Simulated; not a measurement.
# CaAl2Ge2, r2SCAN: a self-consistent calculation at fixed positions

Program: an electronic-structure code (development build), plane waves with its own PAW datasets. The cell is disordered. It was generated, and needn't be a real material.

## Input

Lengths are in Å, energies in eV and positions fractional. Keys for the starting density, mixing and convergence are left out.

```yaml
crystal:
  lattice:
    - [4.694872, -2.835957, 1.773092]
    - [1.316566, 4.1605, -0.938255]
    - [0.295246, -1.123668, 5.654703]
  atoms:
    - { symbol: Ca, position: [0.204485, 0.391669, 0.8884] }
    - { symbol: Al, position: [0.772531, 0.217657, 0.646611] }
    - { symbol: Al, position: [0.728606, 0.836501, 0.009803] }
    - { symbol: Ge, position: [0.682274, 0.560261, 0.388135] }
    - { symbol: Ge, position: [0.266701, 0.09928, 0.272835] }
kpoints:
  mp_grid: { grid: [4, 5, 4], shift: [0.0, 0.0, 0.0] }
magnetization:
  spin_polarized: false
scf:
  occupations: { method: fermi_dirac }
  lower_state_search: "off"
hamiltonian:
  pseudopotentials: { kind: paw }
  xc: r2scan
basis:
  ecutwfc: 500
```

## Result

- Free energy: -11507.9620 eV per cell, -2301.5924 eV per atom (its zero depends on the PAW datasets)
- Energy extrapolated to zero smearing: -11507.9272 eV per cell
- Valence electrons: 44
- k-points at the start of the run: 42
- Spin: not polarised

Electrons near each atom are the smooth valence density's integral over a sphere (radii in Å: Ca 1.40, Al 1.40, Ge 1.40). The spheres may overlap, only waves up to 11 Å⁻¹ are summed, and the values aren't ionic charges.

| Atom | Electrons |
|---|---|
| Ca 1 | 8.45 |
| Al 2 | 1.86 |
| Al 3 | 1.83 |
| Ge 4 | 12.76 |
| Ge 5 | 12.72 |

Long-wave Fourier components of the smooth valence density, as its integral over the cell times exp(-iG·r), in electrons:

| h k l | d, Å | Re | Im |
|---|---|---|---|
| 1 0 0 | 5.126 | -4.03 | -5.13 |
| 0 0 1 | 4.968 | -4.36 | -13.5 |
| 1 0 1 | 4.510 | 3.94 | -5.40 |
| 0 1 0 | 4.100 | -5.89 | -6.93 |
| 1 -1 1 | 3.871 | -22.0 | 2.68 |
| 0 1 -1 | 3.733 | 3.12 | 1.42 |
| 1 -1 0 | 3.453 | 14.9 | -9.78 |
| 1 0 -1 | 3.043 | 5.13 | -13.9 |
| 1 1 0 | 2.999 | -10.5 | -13.6 |
| 0 1 1 | 2.792 | 1.76 | -8.44 |
| 1 -1 2 | 2.767 | 1.23 | 17.5 |
| 2 0 1 | 2.733 | 1.65 | 12.6 |
| 2 -1 1 | 2.694 | 5.03 | 3.27 |
| 1 0 2 | 2.660 | -0.13 | 6.56 |

This state isn't known to be the ground state.
